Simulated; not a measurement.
# I2Sr2O4Bi2, a composed functional: a self-consistent calculation at fixed positions

Program: an electronic-structure code (development build), plane waves with its own PAW datasets. The cell is a crystal's, with a point defect. It was generated, and needn't be a real material.

## Input

Lengths are in Å, energies in eV and positions fractional. Keys for the starting density, mixing and convergence are left out.

```yaml
crystal:
  lattice:
    - [5.895923, -0.013586, -0.057643]
    - [2.963618, -6.940693, -0.040452]
    - [0.056308, -0.009859, -5.950206]
  atoms:
    - { symbol: I, position: [0.714417, 0.505275, 0.742166] }
    - { symbol: Sr, position: [0.286538, 0.492839, 0.242983] }
    - { symbol: O, position: [0.263857, 0.972134, 0.011168] }
    - { symbol: O, position: [0.76703, 0.017722, 0.490783] }
    - { symbol: O, position: [0.741152, 0.997942, 0.012802] }
    - { symbol: O, position: [0.235131, 0.987106, 0.490449] }
    - { symbol: Sr, position: [0.404911, 0.174207, 0.763034] }
    - { symbol: I, position: [0.576708, 0.814356, 0.246313] }
    - { symbol: Bi, position: [0.071069, 0.839829, 0.732314] }
    - { symbol: Bi, position: [0.899506, 0.137917, 0.26088] }
kpoints:
  mp_grid: { grid: [4, 3, 3], shift: [0.0, 0.0, 0.0] }
magnetization:
  spin_polarized: false
scf:
  occupations: { method: fermi_dirac }
  lower_state_search: "off"
hamiltonian:
  pseudopotentials: { kind: paw }
  xc: { exchange: { slater: 0.7, rpbe: 0.3 }, correlation: lyp }
total_charge: -1
basis:
  ecutwfc: 420
```

## Result

- Free energy: -48014.8108 eV per cell, -4801.4811 eV per atom (its zero depends on the PAW datasets)
- Energy extrapolated to zero smearing: -48014.7335 eV per cell
- Valence electrons: 109
- k-points at the start of the run: 19
- Spin: not polarised

Electrons near each atom are the smooth valence density's integral over a sphere (radii in Å: I 1.40, Sr 1.40, O 0.95, Bi 1.40). The spheres may overlap, only waves up to 11 Å⁻¹ are summed, and the values aren't ionic charges.

| Atom | Electrons |
|---|---|
| I 1 | 15.09 |
| Sr 2 | 8.01 |
| O 3 | 5.53 |
| O 4 | 5.71 |
| O 5 | 5.57 |
| O 6 | 5.58 |
| Sr 7 | 8.12 |
| I 8 | 15.09 |
| Bi 9 | 12.75 |
| Bi 10 | 13.01 |

Long-wave Fourier components of the smooth valence density, as its integral over the cell times exp(-iG·r), in electrons:

| h k l | d, Å | Re | Im |
|---|---|---|---|
| 0 1 0 | 6.934 | 24.5 | 8.77 |
| 0 0 1 | 5.949 | -1.61 | -1.43 |
| 1 1 0 | 5.434 | 10.4 | -8.78 |
| 1 0 0 | 5.416 | -3.03 | 11.1 |
| 0 1 1 | 4.522 | -0.33 | -10.9 |
| 0 1 -1 | 4.508 | -0.50 | 11.7 |
| 1 1 1 | 4.051 | -4.56 | 4.63 |
| 1 0 1 | 4.038 | -2.32 | 4.63 |
| 1 1 -1 | 3.975 | -3.87 | -3.57 |
| 1 0 -1 | 3.973 | -5.42 | -6.35 |
| 1 2 0 | 3.646 | 8.60 | 1.52 |
| 1 -1 0 | 3.630 | 6.33 | 0.21 |
| 0 2 0 | 3.467 | 19.2 | 3.86 |
| 1 2 1 | 3.129 | -47.2 | -8.31 |

This state isn't known to be the ground state.
